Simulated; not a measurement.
# F6MgPd, PBE: a self-consistent calculation at fixed positions

Program: an electronic-structure code (development build), plane waves with its own PAW datasets. The cell matches entry 1537398 of the Crystallography Open Database, at 0.981 times its volume per atom.

## Input

Lengths are in Å, energies in eV and positions fractional. Keys for the starting density, mixing and convergence are left out.

```yaml
crystal:
  lattice:
    - [2.474209, 4.285449, 0.0]
    - [-2.474209, 4.285449, 0.0]
    - [0.0, -2.856966, 4.464834]
  atoms:
    - { symbol: F, position: [0.244, 0.624, 0.775] }
    - { symbol: F, position: [0.907, 0.244, 0.775] }
    - { symbol: F, position: [0.624, 0.907, 0.775] }
    - { symbol: F, position: [0.756, 0.376, 0.225] }
    - { symbol: F, position: [0.093, 0.756, 0.225] }
    - { symbol: F, position: [0.376, 0.093, 0.225] }
    - { symbol: Mg, position: [0.5, 0.5, 0.5] }
    - { symbol: Pd, position: [0.0, 0.0, 0.0] }
kpoints:
  mp_grid: { grid: [5, 5, 4], shift: [0.0, 0.0, 0.0] }
magnetization:
  spin_polarized: false
scf:
  occupations: { method: fermi_dirac }
  lower_state_search: "off"
hamiltonian:
  pseudopotentials: { kind: paw }
  xc: pbe
basis:
  ecutwfc: 420
```

## Result

- Free energy: -13746.3725 eV per cell, -1718.2966 eV per atom (its zero depends on the PAW datasets)
- Energy extrapolated to zero smearing: -13746.3725 eV per cell
- Valence electrons: 70
- k-points at the start of the run: 51
- Spin: not polarised

Electrons near each atom are the smooth valence density's integral over a sphere (radii in Å: F 0.96, Mg 1.40, Pd 1.40). The spheres may overlap, only waves up to 11 Å⁻¹ are summed, and the values aren't ionic charges.

| Atom | Electrons |
|---|---|
| F 1 | 6.77 |
| F 2 | 6.77 |
| F 3 | 6.77 |
| F 4 | 6.77 |
| F 5 | 6.77 |
| F 6 | 6.77 |
| Mg 7 | 9.39 |
| Pd 8 | 19.01 |

Long-wave Fourier components of the smooth valence density, as its integral over the cell times exp(-iG·r), in electrons:

| h k l | d, Å | Re | Im |
|---|---|---|---|
| 0 0 1 | 4.465 | 12.0 | 0.00 |
| 1 1 -1 | 4.082 | 7.70 | 0.00 |
| 0 1 0 | 4.082 | 7.70 | 0.00 |
| 1 0 0 | 4.082 | 7.70 | 0.00 |
| 1 1 0 | 3.610 | 23.5 | 0.00 |
| 0 1 -1 | 3.610 | 23.5 | 0.00 |
| 1 0 -1 | 3.610 | 23.5 | 0.00 |
| 0 1 1 | 2.639 | 14.5 | 0.00 |
| 1 0 1 | 2.639 | 14.5 | 0.00 |
| 1 1 -2 | 2.639 | 14.5 | 0.00 |
| 1 2 -1 | 2.474 | 2.04 | 0.00 |
| 2 1 -1 | 2.474 | 2.04 | 0.00 |
| 1 -1 0 | 2.474 | 2.04 | 0.00 |
| 1 1 1 | 2.272 | 1.80 | 0.00 |

This state isn't known to be the ground state.
